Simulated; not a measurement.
# Sc2B2Ir2, r2SCAN: a self-consistent calculation at fixed positions

Program: an electronic-structure code (development build), plane waves with its own PAW datasets. The cell is a known structure type with other elements put in, at an estimated volume. It was generated, and needn't be a real material.

## Input

Lengths are in Å, energies in eV and positions fractional. Keys for the starting density, mixing and convergence are left out.

```yaml
crystal:
  lattice:
    - [0.0, 3.643099, 0.0]
    - [3.643099, 0.0, 0.0]
    - [1.82155, 1.82155, -6.661178]
  atoms:
    - { symbol: Sc, position: [0.5, 0.0, 0.0] }
    - { symbol: Sc, position: [0.0, 0.5, 0.0] }
    - { symbol: B, position: [0.12, 0.12, 0.76] }
    - { symbol: B, position: [0.88, 0.88, 0.24] }
    - { symbol: Ir, position: [0.3249, 0.3249, 0.3502] }
    - { symbol: Ir, position: [0.6751, 0.6751, 0.6498] }
kpoints:
  mp_grid: { grid: [5, 5, 3], shift: [0.0, 0.0, 0.5] }
magnetization:
  spin_polarized: false
scf:
  occupations: { method: fermi_dirac }
  lower_state_search: "off"
hamiltonian:
  pseudopotentials: { kind: paw }
  xc: r2scan
basis:
  ecutwfc: 500
```

## Result

- Free energy: -28488.6064 eV per cell, -4748.1011 eV per atom (its zero depends on the PAW datasets)
- Energy extrapolated to zero smearing: -28488.5172 eV per cell
- Valence electrons: 62
- k-points at the start of the run: 24
- Spin: not polarised

Electrons near each atom are the smooth valence density's integral over a sphere (radii in Å: Sc 1.40, B 1.15, Ir 1.40). The spheres may overlap, only waves up to 11 Å⁻¹ are summed, and the values aren't ionic charges.

| Atom | Electrons |
|---|---|
| Sc 1 | 10.09 |
| Sc 2 | 10.09 |
| B 3 | 2.53 |
| B 4 | 2.53 |
| Ir 5 | 15.60 |
| Ir 6 | 15.60 |

Long-wave Fourier components of the smooth valence density, as its integral over the cell times exp(-iG·r), in electrons:

| h k l | d, Å | Re | Im |
|---|---|---|---|
| 0 0 1 | 6.661 | 1.73 | 0.00 |
| 0 1 0 | 3.514 | -7.91 | 0.00 |
| 0 1 1 | 3.514 | -7.91 | 0.00 |
| 1 0 0 | 3.514 | -7.91 | 0.00 |
| 1 0 1 | 3.514 | -7.91 | 0.00 |
| 0 0 2 | 3.331 | 3.80 | 0.00 |
| 0 1 2 | 2.817 | 17.0 | 0.00 |
| 0 1 -1 | 2.817 | 17.0 | 0.00 |
| 1 0 2 | 2.817 | 17.0 | 0.00 |
| 1 0 -1 | 2.817 | 17.0 | 0.00 |
| 1 1 1 | 2.576 | 7.67 | 0.00 |
| 1 -1 0 | 2.576 | 7.67 | 0.00 |
| 1 1 0 | 2.403 | -18.9 | 0.00 |
| 1 1 2 | 2.403 | -18.9 | 0.00 |

This state isn't known to be the ground state.
